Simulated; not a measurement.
# NdB2Ru3, PBE +U: a self-consistent calculation at fixed positions

Program: an electronic-structure code (development build), plane waves with its own PAW datasets. The cell is a known structure type with other elements put in, at an estimated volume. It was generated, and needn't be a real material.

## Input

Lengths are in Å, energies in eV and positions fractional. Keys for the starting density, mixing and convergence are left out.

```yaml
crystal:
  lattice:
    - [2.81953754, 4.8835767, 0.0]
    - [-2.81953754, 4.8835767, 0.0]
    - [0.0, 0.0, 3.11253015]
  atoms:
    - { symbol: Nd, position: [0.0, 0.0, 0.0] }
    - { symbol: B, position: [0.3333, 0.3334, 0.0] }
    - { symbol: B, position: [0.6666, 0.6667, 0.0] }
    - { symbol: Ru, position: [0.5, 0.5, 0.5] }
    - { symbol: Ru, position: [0.5, 0.0, 0.5] }
    - { symbol: Ru, position: [0.0, 0.5, 0.5] }
kpoints:
  mp_grid: { grid: [4, 4, 6], shift: [0.0, 0.0, 0.5] }
magnetization:
  spin_polarized: true
scf:
  occupations: { method: fermi_dirac }
hamiltonian:
  pseudopotentials: { kind: paw }
  xc: pbe
  hubbard:
    projectors: all-electron-ortho-atomic
    sites:
      - { species: Nd, l: f, u: 5.61, j: 0.46 }
      - { species: Ru, l: d, u: 2.18, j: 0.86 }
basis:
  ecutwfc: 420
```

## Result

- Free energy: -25277.1820 eV per cell, -4212.8637 eV per atom (its zero depends on the PAW datasets)
- Energy extrapolated to zero smearing: -25277.1085 eV per cell
- Valence electrons: 68
- k-points at the start of the run: 48 (the crystal's symmetry wasn't imposed)
- Spin: collinear
- Total spin moment of the cell: about 1.8 μB

Electrons near each atom are the smooth valence density's integral over a sphere (radii in Å: Nd 1.40, B 1.15, Ru 1.40). The spheres may overlap, only waves up to 11 Å⁻¹ are summed, and the values aren't ionic charges. The spin moments are the program's own, from other spheres that don't overlap.

| Atom | Electrons | Spin moment, μB |
|---|---|---|
| Nd 1 | 11.53 | 3.09 |
| B 2 | 2.93 | 0.01 |
| B 3 | 2.93 | 0.01 |
| Ru 4 | 15.33 | -0.40 |
| Ru 5 | 15.33 | -0.41 |
| Ru 6 | 15.33 | -0.40 |

Long-wave Fourier components of the smooth valence density, as its integral over the cell times exp(-iG·r), in electrons:

| h k l | d, Å | Re | Im |
|---|---|---|---|
| 0 1 0 | 4.884 | -5.20 | 0.00 |
| 1 0 0 | 4.884 | -5.20 | 0.00 |
| 1 1 0 | 4.884 | -5.20 | 0.00 |
| 0 0 1 | 3.112 | -20.3 | 0.00 |
| 1 -1 0 | 2.820 | -0.87 | 0.00 |
| 1 2 0 | 2.820 | -0.87 | 0.00 |
| 2 1 0 | 2.820 | -0.87 | 0.00 |
| 0 1 1 | 2.625 | 12.7 | 0.00 |
| 0 1 -1 | 2.625 | 12.7 | 0.00 |
| 1 0 1 | 2.625 | 12.7 | 0.00 |
| 1 0 -1 | 2.625 | 12.7 | 0.00 |
| 1 1 1 | 2.625 | 12.7 | 0.00 |
| 1 1 -1 | 2.625 | 12.7 | 0.00 |
| 0 2 0 | 2.442 | 26.9 | 0.00 |

This state isn't known to be the ground state. An open f shell has many self-consistent states, and a run often ends in a higher one.
